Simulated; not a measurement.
# PdCs2Cl6, PBE: a self-consistent calculation at fixed positions

Program: an electronic-structure code (development build), plane waves with its own PAW datasets. The cell is a known structure type with other elements put in, then strained and with its atoms displaced. It was generated, and needn't be a real material.

## Input

Lengths are in Å, energies in eV and positions fractional. Keys for the starting density, mixing and convergence are left out.

```yaml
crystal:
  lattice:
    - [-3.96291, 4.009572, 3.926365]
    - [3.934652, -4.063941, 3.951762]
    - [3.992508, 4.093539, -3.979245]
  atoms:
    - { symbol: Pd, position: [0.998968, 0.983365, 0.005112] }
    - { symbol: Cs, position: [0.762919, 0.259104, 0.495705] }
    - { symbol: Cs, position: [0.257842, 0.753624, 0.50048] }
    - { symbol: Cl, position: [0.821287, 0.805349, 0.593428] }
    - { symbol: Cl, position: [0.783645, 0.194491, 0.993748] }
    - { symbol: Cl, position: [0.225181, 0.225988, 0.430215] }
    - { symbol: Cl, position: [0.172396, 0.758031, 0.985882] }
    - { symbol: Cl, position: [0.6346, 0.625403, 0.982547] }
    - { symbol: Cl, position: [0.352664, 0.345211, 0.994704] }
kpoints:
  mp_grid: { grid: [3, 3, 3], shift: [0.5, 0.5, 0.0] }
magnetization:
  spin_polarized: false
scf:
  occupations: { method: gaussian, width: 0.2861 }
  lower_state_search: "off"
hamiltonian:
  pseudopotentials: { kind: paw }
  xc: pbe
basis:
  ecutwfc: 420
```

## Result

- Free energy: -24800.9951 eV per cell, -2755.6661 eV per atom (its zero depends on the PAW datasets)
- Energy extrapolated to zero smearing: -24800.9868 eV per cell
- Valence electrons: 78
- k-points at the start of the run: 14
- Spin: not polarised

Electrons near each atom are the smooth valence density's integral over a sphere (radii in Å: Pd 1.40, Cs 1.40, Cl 1.28). The spheres may overlap, only waves up to 11 Å⁻¹ are summed, and the values aren't ionic charges.

| Atom | Electrons |
|---|---|
| Pd 1 | 17.26 |
| Cs 2 | 6.70 |
| Cs 3 | 6.70 |
| Cl 4 | 6.21 |
| Cl 5 | 6.20 |
| Cl 6 | 6.19 |
| Cl 7 | 6.26 |
| Cl 8 | 6.08 |
| Cl 9 | 6.08 |

Long-wave Fourier components of the smooth valence density, as the integral over the cell of the density times exp(-iG·r), in electrons:

| h k l | d, Å | Re | Im |
|---|---|---|---|
| 0 0 1 | 5.687 | 15.9 | 1.66 |
| 0 1 -1 | 5.686 | 14.5 | 2.09 |
| 1 -1 0 | 5.646 | 16.0 | -2.24 |
| 1 0 0 | 5.611 | 15.9 | -0.15 |
| 1 0 -1 | 5.607 | 14.4 | 0.97 |
| 0 1 0 | 5.568 | 13.1 | 0.98 |
| 1 -1 1 | 4.051 | 16.3 | -1.17 |
| 1 -1 -1 | 3.963 | 15.3 | -1.98 |
| 1 1 -1 | 3.939 | 20.5 | 3.38 |
| 0 1 -2 | 3.307 | 3.71 | 2.10 |
| 1 -2 1 | 3.283 | 3.93 | -2.05 |
| 1 0 1 | 3.269 | 4.40 | 1.00 |
| 1 0 -2 | 3.267 | 5.26 | 1.32 |
| 2 -1 0 | 3.261 | 3.82 | -2.39 |

This state isn't known to be the ground state.
